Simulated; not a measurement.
# Na4Mg2Si2, a composed functional: a self-consistent calculation at fixed positions

Program: an electronic-structure code (development build), plane waves with its own PAW datasets. The cell is a known structure type with other elements put in, then strained and with its atoms displaced. It was generated, and needn't be a real material.

## Input

Lengths are in Å, energies in eV and positions fractional. Keys for the starting density, mixing and convergence are left out.

```yaml
crystal:
  lattice:
    - [4.754559, -0.031863, 0.072193]
    - [-2.404874, 4.151355, -0.09177]
    - [0.144354, -0.128544, 9.634654]
  atoms:
    - { symbol: Na, position: [0.300504, 0.630218, 0.578537] }
    - { symbol: Na, position: [0.676305, 0.326521, 0.072605] }
    - { symbol: Na, position: [0.317235, 0.64977, 0.903286] }
    - { symbol: Na, position: [0.668629, 0.334004, 0.425875] }
    - { symbol: Mg, position: [0.993046, 0.99459, 0.25204] }
    - { symbol: Mg, position: [0.005805, 0.985739, 0.759958] }
    - { symbol: Si, position: [0.312312, 0.657186, 0.256855] }
    - { symbol: Si, position: [0.666831, 0.341822, 0.75141] }
kpoints:
  mp_grid: { grid: [5, 4, 2], shift: [0.5, 0.5, 0.0] }
magnetization:
  spin_polarized: false
scf:
  occupations: { method: fermi_dirac }
  lower_state_search: "off"
hamiltonian:
  pseudopotentials: { kind: paw }
  xc: { exchange: { rpbe: 0.79, slater: 0.21 }, correlation: pbe }
basis:
  ecutwfc: 420
```

## Result

- Free energy: -11024.4885 eV per cell, -1378.0611 eV per atom (its zero depends on the PAW datasets)
- Energy extrapolated to zero smearing: -11024.4775 eV per cell
- Valence electrons: 64
- k-points at the start of the run: 20
- Spin: not polarised

Electrons near each atom are the smooth valence density's integral over a sphere (radii in Å: Na 1.40, Mg 1.40, Si 1.40). The spheres may overlap, only waves up to 11 Å⁻¹ are summed, and the values aren't ionic charges.

| Atom | Electrons |
|---|---|
| Na 1 | 8.31 |
| Na 2 | 8.29 |
| Na 3 | 8.33 |
| Na 4 | 8.31 |
| Mg 5 | 8.90 |
| Mg 6 | 8.92 |
| Si 7 | 3.09 |
| Si 8 | 3.13 |

Long-wave Fourier components of the smooth valence density, as its integral over the cell times exp(-iG·r), in electrons:

| h k l | d, Å | Re | Im |
|---|---|---|---|
| 0 0 1 | 9.629 | -0.13 | 1.31 |
| 0 0 2 | 4.814 | -5.77 | 2.44 |
| 1 -1 0 | 4.143 | -1.67 | -0.54 |
| 0 1 0 | 4.134 | -3.09 | -0.61 |
| 1 0 0 | 4.098 | 1.74 | -0.76 |
| 1 -1 1 | 3.861 | -7.60 | -0.31 |
| 0 1 -1 | 3.836 | 10.2 | 1.64 |
| 1 0 1 | 3.788 | 10.1 | 0.89 |
| 0 1 1 | 3.763 | -7.23 | -1.78 |
| 1 0 -1 | 3.753 | -9.73 | 0.87 |
| 1 -1 -1 | 3.753 | 7.71 | -0.22 |
| 0 0 3 | 3.210 | -3.08 | 0.09 |
| 1 -1 2 | 3.203 | -20.8 | 0.38 |
| 0 1 -2 | 3.178 | -19.7 | -4.29 |

This state isn't known to be the ground state.
